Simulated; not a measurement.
# Ba2As6NaOs, PBEsol: a self-consistent calculation at fixed positions

Program: an electronic-structure code (development build), plane waves with its own PAW datasets. The cell is a known structure type with other elements put in, at an estimated volume. It was generated, and needn't be a real material.

## Input

Lengths are in Å, energies in eV and positions fractional. Keys for the starting density, mixing and convergence are left out.

```yaml
crystal:
  lattice:
    - [0.0, 4.7166905, 4.7166905]
    - [4.7166905, 0.0, 4.7166905]
    - [4.7166905, 4.7166905, 0.0]
  atoms:
    - { symbol: Ba, position: [0.25, 0.25, 0.25] }
    - { symbol: Ba, position: [0.75, 0.75, 0.75] }
    - { symbol: As, position: [0.7744, 0.2256, 0.2256] }
    - { symbol: As, position: [0.2256, 0.7744, 0.2256] }
    - { symbol: As, position: [0.2256, 0.7744, 0.7744] }
    - { symbol: As, position: [0.7744, 0.2256, 0.7744] }
    - { symbol: As, position: [0.2256, 0.2256, 0.7744] }
    - { symbol: As, position: [0.7744, 0.7744, 0.2256] }
    - { symbol: Na, position: [0.5, 0.5, 0.5] }
    - { symbol: Os, position: [0.0, 0.0, 0.0] }
kpoints:
  mp_grid: { grid: [4, 4, 4], shift: [0.0, 0.0, 0.0] }
magnetization:
  spin_polarized: false
scf:
  occupations: { method: gaussian, width: 0.1148 }
  lower_state_search: "off"
hamiltonian:
  pseudopotentials: { kind: paw }
  xc: pbesol
basis:
  ecutwfc: 420
```

## Result

- Free energy: -53325.4663 eV per cell, -5332.5466 eV per atom (its zero depends on the PAW datasets)
- Energy extrapolated to zero smearing: -53325.4479 eV per cell
- Valence electrons: 135
- k-points at the start of the run: 8
- Spin: not polarised

Electrons near each atom are the smooth valence density's integral over a sphere (radii in Å: Ba 1.40, As 1.40, Na 1.40, Os 1.40). The spheres may overlap, only waves up to 11 Å⁻¹ are summed, and the values aren't ionic charges.

| Atom | Electrons |
|---|---|
| Ba 1 | 7.43 |
| Ba 2 | 7.43 |
| As 3 | 14.46 |
| As 4 | 14.46 |
| As 5 | 14.46 |
| As 6 | 14.46 |
| As 7 | 14.46 |
| As 8 | 14.46 |
| Na 9 | 8.76 |
| Os 10 | 16.90 |

Long-wave Fourier components of the smooth valence density, as its integral over the cell times exp(-iG·r), in electrons:

| h k l | d, Å | Re | Im |
|---|---|---|---|
| 0 0 1 | 5.446 | 17.2 | 0.00 |
| 0 1 0 | 5.446 | 17.2 | 0.00 |
| 1 0 0 | 5.446 | 17.2 | 0.00 |
| 1 1 1 | 5.446 | 17.2 | 0.00 |
| 0 1 1 | 4.717 | 34.1 | 0.00 |
| 1 0 1 | 4.717 | 34.1 | 0.00 |
| 1 1 0 | 4.717 | 34.1 | 0.00 |
| 0 1 -1 | 3.335 | 5.67 | 0.00 |
| 1 0 -1 | 3.335 | 5.67 | 0.00 |
| 1 1 2 | 3.335 | 5.67 | 0.00 |
| 1 -1 0 | 3.335 | 5.67 | 0.00 |
| 1 2 1 | 3.335 | 5.67 | 0.00 |
| 2 1 1 | 3.335 | 5.67 | 0.00 |
| 0 1 2 | 2.844 | -0.38 | 0.00 |

This state isn't known to be the ground state.
